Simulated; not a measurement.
# Sr2Ni2O4, r2SCAN +U: a self-consistent calculation at fixed positions

Program: an electronic-structure code (development build), plane waves with its own PAW datasets. The cell matches entry 2002309 of the Crystallography Open Database, at 1.008 times its volume per atom.

## Input

Lengths are in Å, energies in eV and positions fractional. Keys for the starting density, mixing and convergence are left out.

```yaml
crystal:
  lattice:
    - [1.79545181, 8.2036254, 0.0]
    - [1.79545181, -8.2036254, 0.0]
    - [0.0, 0.0, -3.92582733]
  atoms:
    - { symbol: Sr, position: [0.331, 0.669, 0.75] }
    - { symbol: Sr, position: [0.669, 0.331, 0.25] }
    - { symbol: Ni, position: [0.061, 0.939, 0.75] }
    - { symbol: Ni, position: [0.939, 0.061, 0.25] }
    - { symbol: O, position: [0.945, 0.055, 0.75] }
    - { symbol: O, position: [0.055, 0.945, 0.25] }
    - { symbol: O, position: [0.181, 0.819, 0.75] }
    - { symbol: O, position: [0.819, 0.181, 0.25] }
kpoints:
  mp_grid: { grid: [5, 5, 5], shift: [0.0, 0.0, 0.0] }
magnetization:
  spin_polarized: true
scf:
  occupations: { method: methfessel_paxton, width: 0.024 }
hamiltonian:
  pseudopotentials: { kind: paw }
  xc: r2scan
  hubbard:
    projectors: all-electron-ortho-atomic
    sites: [{ species: Ni, l: d, u: 3.07, j: 0.92 }]
basis:
  ecutwfc: 500
```

## Result

- Free energy: -21079.8770 eV per cell, -2634.9846 eV per atom (its zero depends on the PAW datasets)
- Energy extrapolated to zero smearing: -21079.8770 eV per cell
- Valence electrons: 80
- k-points at the start of the run: 27
- Spin: collinear
- Total spin moment of the cell: about 4.0 μB

Electrons near each atom are the smooth valence density's integral over a sphere (radii in Å: Sr 1.40, Ni 1.38, O 0.95). The spheres may overlap, only waves up to 11 Å⁻¹ are summed, and the values aren't ionic charges. The spin moments are the program's own, from other spheres that don't overlap.

| Atom | Electrons | Spin moment, μB |
|---|---|---|
| Sr 1 | 8.12 | 0.00 |
| Sr 2 | 8.12 | 0.00 |
| Ni 3 | 17.87 | 1.63 |
| Ni 4 | 17.87 | 1.63 |
| O 5 | 5.76 | 0.17 |
| O 6 | 5.76 | 0.17 |
| O 7 | 5.68 | 0.10 |
| O 8 | 5.68 | 0.10 |

Long-wave Fourier components of the smooth valence density, as its integral over the cell times exp(-iG·r), in electrons:

| h k l | d, Å | Re | Im |
|---|---|---|---|
| 1 -1 0 | 8.204 | 16.9 | 0.00 |
| 2 -2 0 | 4.102 | -4.27 | 0.00 |
| 1 -1 1 | 3.541 | 11.7 | 0.00 |
| 1 -1 -1 | 3.541 | -11.7 | 0.00 |
| 0 1 0 | 3.508 | 34.8 | 0.00 |
| 1 0 0 | 3.508 | 34.8 | 0.00 |
| 1 -2 0 | 3.002 | 16.0 | 0.00 |
| 2 -1 0 | 3.002 | 16.0 | 0.00 |
| 2 -2 1 | 2.836 | 16.5 | 0.00 |
| 2 -2 -1 | 2.836 | -16.5 | 0.00 |
| 3 -3 0 | 2.735 | -5.56 | 0.00 |
| 0 1 1 | 2.616 | -20.9 | 0.00 |
| 0 1 -1 | 2.616 | 20.9 | 0.00 |
| 1 0 1 | 2.616 | 20.9 | 0.00 |

This state isn't known to be the ground state.
